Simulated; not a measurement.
# La6BaS, r2SCAN: a self-consistent calculation at fixed positions

Program: an electronic-structure code (development build), plane waves with its own PAW datasets. The cell is a known structure type with other elements put in, at an estimated volume. It was generated, and needn't be a real material.

## Input

Lengths are in Å, energies in eV and positions fractional. Keys for the starting density, mixing and convergence are left out.

```yaml
crystal:
  lattice:
    - [6.217344, 0.0, 0.0]
    - [-0.73939, 6.173223, 0.0]
    - [-0.73939, -0.833236, 6.11673]
  atoms:
    - { symbol: La, position: [0.272, 0.272, 0.861] }
    - { symbol: La, position: [0.861, 0.272, 0.272] }
    - { symbol: La, position: [0.272, 0.861, 0.272] }
    - { symbol: La, position: [0.728, 0.728, 0.139] }
    - { symbol: La, position: [0.728, 0.139, 0.728] }
    - { symbol: La, position: [0.139, 0.728, 0.728] }
    - { symbol: Ba, position: [0.5, 0.5, 0.5] }
    - { symbol: S, position: [0.0, 0.0, 0.0] }
kpoints:
  mp_grid: { grid: [3, 3, 3], shift: [0.5, 0.5, 0.5] }
magnetization:
  spin_polarized: false
scf:
  occupations: { method: gaussian, width: 0.0277 }
  lower_state_search: "off"
hamiltonian:
  pseudopotentials: { kind: paw }
  xc: r2scan
basis:
  ecutwfc: 500
```

## Result

- Free energy: -44457.4174 eV per cell, -5557.1772 eV per atom (its zero depends on the PAW datasets)
- Energy extrapolated to zero smearing: -44457.4137 eV per cell
- Valence electrons: 82
- k-points at the start of the run: 6
- Spin: not polarised

Electrons near each atom are the smooth valence density's integral over a sphere (radii in Å: La 1.40, Ba 1.40, S 1.32). The spheres may overlap, only waves up to 11 Å⁻¹ are summed, and the values aren't ionic charges.

| Atom | Electrons |
|---|---|
| La 1 | 8.49 |
| La 2 | 8.49 |
| La 3 | 8.49 |
| La 4 | 8.49 |
| La 5 | 8.49 |
| La 6 | 8.49 |
| Ba 7 | 7.68 |
| S 8 | 6.12 |

Long-wave Fourier components of the smooth valence density, as its integral over the cell times exp(-iG·r), in electrons:

| h k l | d, Å | Re | Im |
|---|---|---|---|
| 0 0 1 | 6.117 | 3.68 | 0.00 |
| 0 1 0 | 6.117 | 3.68 | 0.00 |
| 1 0 0 | 6.117 | 3.68 | 0.00 |
| 0 1 -1 | 4.650 | 0.71 | 0.00 |
| 1 0 -1 | 4.650 | 0.71 | 0.00 |
| 1 -1 0 | 4.650 | 0.71 | 0.00 |
| 0 1 1 | 4.060 | 13.8 | 0.00 |
| 1 0 1 | 4.060 | 13.8 | 0.00 |
| 1 1 0 | 4.060 | 13.8 | 0.00 |
| 1 -1 -1 | 3.702 | 8.31 | 0.00 |
| 1 1 -1 | 3.702 | 8.31 | 0.00 |
| 1 -1 1 | 3.702 | 8.31 | 0.00 |
| 1 1 1 | 3.134 | -21.6 | 0.00 |
| 0 0 2 | 3.058 | -10.9 | 0.00 |

This state isn't known to be the ground state.
